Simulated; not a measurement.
# Mn2Sb2S4Cl2, r2SCAN +U: a self-consistent calculation at fixed positions

Program: an electronic-structure code (development build), plane waves with its own PAW datasets. The cell is a known structure type with other elements put in, at an estimated volume. It was generated, and needn't be a real material.

## Input

Lengths are in Å, energies in eV and positions fractional. Keys for the starting density, mixing and convergence are left out.

```yaml
crystal:
  lattice:
    - [0.0, 3.823916, 0.0]
    - [6.290112, -1.911958, 0.0]
    - [0.166108, 0.0, -9.516385]
  atoms:
    - { symbol: Mn, position: [0.0, 0.0, 0.5] }
    - { symbol: Sb, position: [0.291, 0.582, 0.8094] }
    - { symbol: Sb, position: [0.709, 0.418, 0.1906] }
    - { symbol: S, position: [0.924, 0.848, 0.757] }
    - { symbol: S, position: [0.076, 0.152, 0.243] }
    - { symbol: Cl, position: [0.366, 0.732, 0.4299] }
    - { symbol: Cl, position: [0.634, 0.268, 0.5701] }
    - { symbol: S, position: [0.36, 0.72, 0.04884] }
    - { symbol: S, position: [0.64, 0.28, 0.95116] }
    - { symbol: Mn, position: [0.0, 0.0, 0.0] }
kpoints:
  mp_grid: { grid: [5, 3, 2], shift: [0.0, 0.0, 0.0] }
magnetization:
  spin_polarized: false
scf:
  occupations: { method: fermi_dirac }
  lower_state_search: "off"
hamiltonian:
  pseudopotentials: { kind: paw }
  xc: r2scan
  hubbard:
    projectors: all-electron-ortho-atomic
    sites: [{ species: Mn, l: d, u_eff: 1.36 }]
basis:
  ecutwfc: 500
```

## Result

- Free energy: -26596.4078 eV per cell, -2659.6408 eV per atom (its zero depends on the PAW datasets)
- Energy extrapolated to zero smearing: -26596.2772 eV per cell
- Valence electrons: 98
- k-points at the start of the run: 16
- Spin: not polarised

Electrons near each atom are the smooth valence density's integral over a sphere (radii in Å: Mn 1.40, Sb 1.40, S 1.32, Cl 1.28). The spheres may overlap, only waves up to 11 Å⁻¹ are summed, and the values aren't ionic charges.

| Atom | Electrons |
|---|---|
| Mn 1 | 13.84 |
| Sb 2 | 12.93 |
| Sb 3 | 12.93 |
| S 4 | 5.33 |
| S 5 | 5.33 |
| Cl 6 | 6.17 |
| Cl 7 | 6.17 |
| S 8 | 5.34 |
| S 9 | 5.34 |
| Mn 10 | 14.07 |

Eigenvalues of the Hubbard occupation matrices (for one spin):

- Mn 1 3d: 0.12 0.16 0.55 0.98 0.99
- Mn 10 3d: 0.17 0.19 0.58 0.96 0.96

Long-wave Fourier components of the smooth valence density, as its integral over the cell times exp(-iG·r), in electrons:

| h k l | d, Å | Re | Im |
|---|---|---|---|
| 0 0 1 | 9.516 | 9.29 | 0.00 |
| 0 1 0 | 6.289 | 7.23 | 0.00 |
| 0 1 1 | 5.290 | -18.8 | 0.00 |
| 0 1 -1 | 5.205 | 3.13 | 0.00 |
| 0 0 2 | 4.758 | 13.6 | 0.00 |
| 0 1 2 | 3.827 | 20.2 | 0.00 |
| 0 1 -2 | 3.763 | 40.8 | 0.00 |
| 1 0 0 | 3.659 | 13.6 | 0.00 |
| 1 -1 0 | 3.659 | 13.6 | 0.00 |
| 1 0 1 | 3.421 | 10.1 | 0.00 |
| 1 -1 -1 | 3.421 | 10.1 | 0.00 |
| 1 0 -1 | 3.409 | -10.7 | 0.00 |
| 1 -1 1 | 3.409 | -10.7 | 0.00 |
| 0 0 3 | 3.172 | -15.6 | 0.00 |

This state isn't known to be the ground state.
